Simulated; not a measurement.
# RbAuTe6, PBEsol: a self-consistent calculation at fixed positions

Program: an electronic-structure code (development build), plane waves with its own PAW datasets. The cell is a known structure type with other elements put in, at an estimated volume. It was generated, and needn't be a real material.

## Input

Lengths are in Å, energies in eV and positions fractional. Keys for the starting density, mixing and convergence are left out.

```yaml
crystal:
  lattice:
    - [4.864506, 2.808526, 3.164694]
    - [-4.864506, 2.808526, 3.164694]
    - [0.0, -5.617051, 3.164694]
  atoms:
    - { symbol: Rb, position: [0.5, 0.5001, 0.5] }
    - { symbol: Au, position: [0.0, 0.0, 0.0] }
    - { symbol: Te, position: [0.2787, 0.2787, 0.9493] }
    - { symbol: Te, position: [0.9493, 0.2787, 0.2787] }
    - { symbol: Te, position: [0.2787, 0.9493, 0.2787] }
    - { symbol: Te, position: [0.0507, 0.7213, 0.7213] }
    - { symbol: Te, position: [0.7213, 0.7213, 0.0507] }
    - { symbol: Te, position: [0.7213, 0.0507, 0.7213] }
kpoints:
  mp_grid: { grid: [3, 3, 3], shift: [0.5, 0.5, 0.5] }
magnetization:
  spin_polarized: false
scf:
  occupations: { method: fermi_dirac }
  lower_state_search: "off"
hamiltonian:
  pseudopotentials: { kind: paw }
  xc: pbesol
basis:
  ecutwfc: 420
```

## Result

- Free energy: -57629.9050 eV per cell, -7203.7381 eV per atom (its zero depends on the PAW datasets)
- Energy extrapolated to zero smearing: -57629.8215 eV per cell
- Valence electrons: 124
- k-points at the start of the run: 10
- Spin: not polarised

Electrons near each atom are the smooth valence density's integral over a sphere (radii in Å: Rb 1.40, Au 1.40, Te 1.40). The spheres may overlap, only waves up to 11 Å⁻¹ are summed, and the values aren't ionic charges.

| Atom | Electrons |
|---|---|
| Rb 1 | 7.48 |
| Au 2 | 18.79 |
| Te 3 | 14.11 |
| Te 4 | 14.11 |
| Te 5 | 14.11 |
| Te 6 | 14.11 |
| Te 7 | 14.11 |
| Te 8 | 14.11 |

Long-wave Fourier components of the smooth valence density, as its integral over the cell times exp(-iG·r), in electrons:

| h k l | d, Å | Re | Im |
|---|---|---|---|
| 0 0 1 | 6.302 | 25.9 | 0.00 |
| 1 0 0 | 6.302 | 25.9 | 0.00 |
| 0 1 0 | 6.302 | 25.9 | 0.00 |
| 1 0 -1 | 4.864 | 22.9 | 0.00 |
| 0 1 -1 | 4.864 | 22.9 | 0.00 |
| 1 -1 0 | 4.864 | 22.9 | 0.00 |
| 0 1 1 | 4.136 | 4.52 | 0.00 |
| 1 1 0 | 4.136 | 4.52 | 0.00 |
| 1 0 1 | 4.136 | 4.52 | 0.00 |
| 1 -1 -1 | 3.851 | 33.5 | 0.00 |
| 1 1 -1 | 3.851 | 33.5 | 0.00 |
| 1 -1 1 | 3.851 | 33.5 | 0.00 |
| 1 1 1 | 3.165 | -50.5 | 0.00 |
| 0 0 2 | 3.151 | -4.46 | 0.00 |

This state isn't known to be the ground state.
